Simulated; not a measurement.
# EuIrIn4Ge2, r2SCAN: a self-consistent calculation at fixed positions

Program: an electronic-structure code (development build), plane waves with its own PAW datasets. The cell is a crystal's, with a point defect. It was generated, and needn't be a real material.

## Input

Lengths are in Å, energies in eV and positions fractional. Keys for the starting density, mixing and convergence are left out.

```yaml
crystal:
  lattice:
    - [4.683541, -0.004621, -0.007231]
    - [-0.004621, 4.742462, -0.033551]
    - [-0.014257, -0.06615, 9.371894]
  atoms:
    - { symbol: Eu, position: [0.98391, 0.004313, 0.494732] }
    - { symbol: Ir, position: [0.003779, 0.993497, 0.000745] }
    - { symbol: In, position: [0.994991, 0.491012, 0.171466] }
    - { symbol: In, position: [0.508075, 0.991002, 0.169454] }
    - { symbol: Ge, position: [0.985455, 0.492909, 0.826248] }
    - { symbol: In, position: [0.482774, 0.004725, 0.836777] }
    - { symbol: In, position: [0.504064, 0.502906, 0.357037] }
    - { symbol: Ge, position: [0.494148, 0.493118, 0.642488] }
kpoints:
  mp_grid: { grid: [4, 4, 2], shift: [0.5, 0.0, 0.0] }
magnetization:
  spin_polarized: false
scf:
  occupations: { method: fermi_dirac, width: 0.032 }
  lower_state_search: standard
hamiltonian:
  pseudopotentials: { kind: paw }
  xc: r2scan
basis:
  ecutwfc: 500
```

## Result

- Free energy: -51775.7751 eV per cell, -6471.9719 eV per atom (its zero depends on the PAW datasets)
- Energy extrapolated to zero smearing: -51775.7553 eV per cell
- Valence electrons: 114
- k-points at the start of the run: 16
- Spin: not polarised

Electrons near each atom are the smooth valence density's integral over a sphere (radii in Å: Eu 1.40, Ir 1.40, In 1.40, Ge 1.40). The spheres may overlap, only waves up to 11 Å⁻¹ are summed, and the values aren't ionic charges.

| Atom | Electrons |
|---|---|
| Eu 1 | 14.63 |
| Ir 2 | 15.86 |
| In 3 | 11.45 |
| In 4 | 11.45 |
| Ge 5 | 12.60 |
| In 6 | 11.37 |
| In 7 | 11.60 |
| Ge 8 | 12.81 |

Long-wave Fourier components of the smooth valence density, as its integral over the cell times exp(-iG·r), in electrons:

| h k l | d, Å | Re | Im |
|---|---|---|---|
| 0 0 1 | 9.371 | 8.55 | 1.21 |
| 0 1 0 | 4.742 | 2.94 | -0.95 |
| 0 0 2 | 4.686 | -0.70 | 0.65 |
| 1 0 0 | 4.684 | 6.13 | 1.61 |
| 0 1 -1 | 4.255 | 12.6 | 4.29 |
| 0 1 1 | 4.207 | 14.9 | -2.91 |
| 1 0 -1 | 4.195 | 12.9 | -1.08 |
| 1 0 1 | 4.184 | 15.3 | -1.17 |
| 0 1 -2 | 3.357 | 27.9 | -0.79 |
| 1 -1 0 | 3.336 | 5.01 | -0.01 |
| 1 1 0 | 3.329 | 5.05 | -1.39 |
| 1 0 -2 | 3.318 | 23.2 | -3.41 |
| 0 1 2 | 3.310 | 27.6 | 1.98 |
| 1 0 2 | 3.307 | 23.0 | 4.08 |

This state isn't known to be the ground state.
